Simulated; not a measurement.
# O6AsReSr2, r2SCAN: a self-consistent calculation at fixed positions

Program: an electronic-structure code (development build), plane waves with its own PAW datasets. The cell is a known structure type with other elements put in, at an estimated volume. It was generated, and needn't be a real material.

## Input

Lengths are in Å, energies in eV and positions fractional. Keys for the starting density, mixing and convergence are left out.

```yaml
crystal:
  lattice:
    - [0.0, 5.740316, 0.0]
    - [5.740316, 0.0, 0.0]
    - [2.870158, 2.870158, -4.102452]
  atoms:
    - { symbol: O, position: [0.2282, 0.2897, 0.0] }
    - { symbol: O, position: [0.2897, 0.7718, 0.0] }
    - { symbol: O, position: [0.7718, 0.7103, 0.0] }
    - { symbol: O, position: [0.7103, 0.2282, 0.0] }
    - { symbol: As, position: [0.0, 0.0, 0.0] }
    - { symbol: Re, position: [0.5, 0.5, 0.0] }
    - { symbol: Sr, position: [0.75, 0.25, 0.5] }
    - { symbol: Sr, position: [0.25, 0.75, 0.5] }
    - { symbol: O, position: [0.2575, 0.2575, 0.485] }
    - { symbol: O, position: [0.7425, 0.7425, 0.515] }
kpoints:
  mp_grid: { grid: [4, 4, 5], shift: [0.5, 0.5, 0.5] }
magnetization:
  spin_polarized: false
scf:
  occupations: { method: fermi_dirac, width: 0.0199 }
  lower_state_search: "off"
hamiltonian:
  pseudopotentials: { kind: paw }
  xc: r2scan
basis:
  ecutwfc: 500
```

## Result

- Free energy: -26271.8410 eV per cell, -2627.1841 eV per atom (its zero depends on the PAW datasets)
- Energy extrapolated to zero smearing: -26271.8353 eV per cell
- Valence electrons: 86
- k-points at the start of the run: 40
- Spin: not polarised

Electrons near each atom are the smooth valence density's integral over a sphere (radii in Å: O 0.95, As 1.40, Re 1.40, Sr 1.40). The spheres may overlap, only waves up to 11 Å⁻¹ are summed, and the values aren't ionic charges.

| Atom | Electrons |
|---|---|
| O 1 | 5.72 |
| O 2 | 5.72 |
| O 3 | 5.72 |
| O 4 | 5.72 |
| As 5 | 14.02 |
| Re 6 | 14.26 |
| Sr 7 | 7.98 |
| Sr 8 | 7.98 |
| O 9 | 5.71 |
| O 10 | 5.71 |

Long-wave Fourier components of the smooth valence density, as its integral over the cell times exp(-iG·r), in electrons:

| h k l | d, Å | Re | Im |
|---|---|---|---|
| 0 1 0 | 4.704 | -0.72 | 0.00 |
| 0 1 1 | 4.704 | -0.72 | 0.00 |
| 1 0 0 | 4.704 | -0.72 | 0.00 |
| 1 0 1 | 4.704 | -0.72 | 0.00 |
| 0 0 1 | 4.103 | 20.0 | 0.00 |
| 1 1 1 | 4.059 | 19.2 | 0.00 |
| 1 -1 0 | 4.059 | 19.2 | 0.00 |
| 1 1 0 | 2.885 | 16.7 | 0.00 |
| 1 1 2 | 2.885 | 16.7 | 0.00 |
| 1 -1 1 | 2.885 | 16.7 | 0.00 |
| 1 -1 -1 | 2.885 | 16.7 | 0.00 |
| 0 2 1 | 2.870 | 18.7 | 0.00 |
| 2 0 1 | 2.870 | 18.6 | 0.00 |
| 0 1 2 | 2.469 | 2.47 | 0.00 |

This state isn't known to be the ground state.
